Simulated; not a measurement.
# Cs2H6B6, PBE: a self-consistent calculation at fixed positions

Program: an electronic-structure code (development build), plane waves with its own PAW datasets. The cell is strained, with displaced atoms. It was generated, and needn't be a real material.

## Input

Lengths are in Å, energies in eV and positions fractional. Keys for the starting density, mixing and convergence are left out.

```yaml
crystal:
  lattice:
    - [0.067408, 4.741436, 4.770629]
    - [4.879182, 0.007236, 4.8308]
    - [4.83183, 4.754256, 0.054588]
  atoms:
    - { symbol: Cs, position: [0.24232, 0.255801, 0.244307] }
    - { symbol: Cs, position: [0.750426, 0.760793, 0.74392] }
    - { symbol: H, position: [0.752175, 0.244711, 0.257906] }
    - { symbol: H, position: [0.242077, 0.764614, 0.249219] }
    - { symbol: H, position: [0.246433, 0.770795, 0.74398] }
    - { symbol: H, position: [0.748719, 0.260381, 0.741801] }
    - { symbol: H, position: [0.244051, 0.244909, 0.771097] }
    - { symbol: H, position: [0.76897, 0.733271, 0.257378] }
    - { symbol: B, position: [0.868111, 0.116429, 0.142458] }
    - { symbol: B, position: [0.121664, 0.866244, 0.131069] }
    - { symbol: B, position: [0.125367, 0.885293, 0.867768] }
    - { symbol: B, position: [0.865793, 0.119182, 0.876474] }
    - { symbol: B, position: [0.129795, 0.123398, 0.869466] }
    - { symbol: B, position: [0.871414, 0.85805, 0.141788] }
kpoints:
  mp_grid: { grid: [4, 3, 4], shift: [0.0, 0.0, 0.5] }
magnetization:
  spin_polarized: false
scf:
  occupations: { method: fermi_dirac }
  lower_state_search: "off"
hamiltonian:
  pseudopotentials: { kind: paw }
  xc: pbe
basis:
  ecutwfc: 420
```

## Result

- Free energy: -12376.0267 eV per cell, -884.0019 eV per atom (its zero depends on the PAW datasets)
- Energy extrapolated to zero smearing: -12376.0267 eV per cell
- Valence electrons: 42
- k-points at the start of the run: 24
- Spin: not polarised

Electrons near each atom are the smooth valence density's integral over a sphere (radii in Å: Cs 1.40, H 0.66, B 1.15). The spheres may overlap, only waves up to 11 Å⁻¹ are summed, and the values aren't ionic charges.

| Atom | Electrons |
|---|---|
| Cs 1 | 6.69 |
| Cs 2 | 6.69 |
| H 3 | 0.80 |
| H 4 | 0.83 |
| H 5 | 0.82 |
| H 6 | 0.78 |
| H 7 | 0.83 |
| H 8 | 0.87 |
| B 9 | 3.52 |
| B 10 | 3.76 |
| B 11 | 3.77 |
| B 12 | 3.54 |
| B 13 | 3.65 |
| B 14 | 3.68 |

Long-wave Fourier components of the smooth valence density, as its integral over the cell times exp(-iG·r), in electrons:

| h k l | d, Å | Re | Im |
|---|---|---|---|
| 1 1 1 | 5.568 | 9.87 | 0.20 |
| 0 1 0 | 5.557 | 10.7 | 0.31 |
| 0 0 1 | 5.485 | 9.73 | -0.31 |
| 1 0 0 | 5.465 | 10.6 | 0.18 |
| 0 1 1 | 4.821 | -0.46 | 0.35 |
| 1 1 0 | 4.772 | -0.67 | 0.55 |
| 1 0 1 | 4.744 | -0.49 | -1.23 |
| 1 2 1 | 3.433 | 9.44 | 0.02 |
| 1 1 2 | 3.389 | 8.85 | 0.12 |
| 1 -1 0 | 3.374 | 9.19 | -0.09 |
| 0 1 -1 | 3.367 | 8.64 | -0.76 |
| 2 1 1 | 3.362 | 8.88 | 0.26 |
| 1 0 -1 | 3.352 | 8.46 | -0.02 |
| 1 2 2 | 2.922 | 1.85 | 0.34 |

This state isn't known to be the ground state.
